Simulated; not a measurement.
# Ag2Hg2As2S6, a composed functional: a self-consistent calculation at fixed positions

Program: an electronic-structure code (development build), plane waves with its own PAW datasets. The cell is strained, with displaced atoms. It was generated, and needn't be a real material.

## Input

Lengths are in Å, energies in eV and positions fractional. Keys for the starting density, mixing and convergence are left out.

```yaml
crystal:
  lattice:
    - [-7.706333, -0.001726, -0.001352]
    - [-1.408176, -5.612345, 2.992886]
    - [-1.405657, 5.613262, 2.99579]
  atoms:
    - { symbol: Ag, position: [0.75936, 0.973382, 0.014719] }
    - { symbol: Ag, position: [0.249121, 0.047334, 0.005659] }
    - { symbol: Hg, position: [0.193899, 0.716296, 0.36964] }
    - { symbol: Hg, position: [0.721284, 0.325281, 0.677501] }
    - { symbol: As, position: [0.711609, 0.670233, 0.384549] }
    - { symbol: As, position: [0.205967, 0.373603, 0.652239] }
    - { symbol: S, position: [0.579754, 0.411015, 0.446875] }
    - { symbol: S, position: [0.089233, 0.427994, 0.411096] }
    - { symbol: S, position: [0.010782, 0.175991, 0.755499] }
    - { symbol: S, position: [0.5141, 0.763856, 0.189727] }
    - { symbol: S, position: [0.54892, 0.000361, 0.754422] }
    - { symbol: S, position: [0.055029, 0.782314, 0.029184] }
kpoints:
  mp_grid: { grid: [3, 4, 4], shift: [0.5, 0.5, 0.5] }
magnetization:
  spin_polarized: false
scf:
  occupations: { method: fermi_dirac }
  lower_state_search: "off"
hamiltonian:
  pseudopotentials: { kind: paw }
  xc: { exchange: { slater: 0.41, rpbe: 0.59 }, correlation: pbe }
basis:
  ecutwfc: 420
```

## Result

- Free energy: -57291.5408 eV per cell, -4774.2951 eV per atom (its zero depends on the PAW datasets)
- Energy extrapolated to zero smearing: -57291.5406 eV per cell
- Valence electrons: 144
- k-points at the start of the run: 24
- Spin: not polarised

Electrons near each atom are the smooth valence density's integral over a sphere (radii in Å: Ag 1.40, Hg 1.40, As 1.40, S 1.32). The spheres may overlap, only waves up to 11 Å⁻¹ are summed, and the values aren't ionic charges.

| Atom | Electrons |
|---|---|
| Ag 1 | 18.03 |
| Ag 2 | 18.14 |
| Hg 3 | 18.64 |
| Hg 4 | 18.68 |
| As 5 | 14.21 |
| As 6 | 14.18 |
| S 7 | 5.46 |
| S 8 | 5.65 |
| S 9 | 5.29 |
| S 10 | 5.22 |
| S 11 | 5.48 |
| S 12 | 5.32 |

Long-wave Fourier components of the smooth valence density, as the integral over the cell of the density times exp(-iG·r), in electrons:

| h k l | d, Å | Re | Im |
|---|---|---|---|
| 1 0 0 | 6.975 | 4.32 | 0.60 |
| 0 1 -1 | 5.613 | 8.06 | 0.18 |
| 0 0 1 | 5.285 | -4.81 | 2.82 |
| 0 1 0 | 5.283 | 5.53 | 2.08 |
| 1 1 0 | 5.269 | 2.22 | -0.42 |
| 1 0 1 | 5.269 | -6.92 | 0.61 |
| 1 1 -1 | 4.374 | -8.38 | 0.60 |
| 1 -1 1 | 4.372 | 7.62 | -3.95 |
| 1 0 -1 | 3.611 | 8.04 | -0.29 |
| 1 -1 0 | 3.610 | -3.95 | 0.18 |
| 2 1 0 | 3.597 | -1.51 | 17.1 |
| 2 0 1 | 3.596 | -2.91 | 17.6 |
| 2 0 0 | 3.488 | -55.4 | -33.6 |
| 1 1 1 | 3.308 | -6.10 | 0.81 |

This state isn't known to be the ground state.
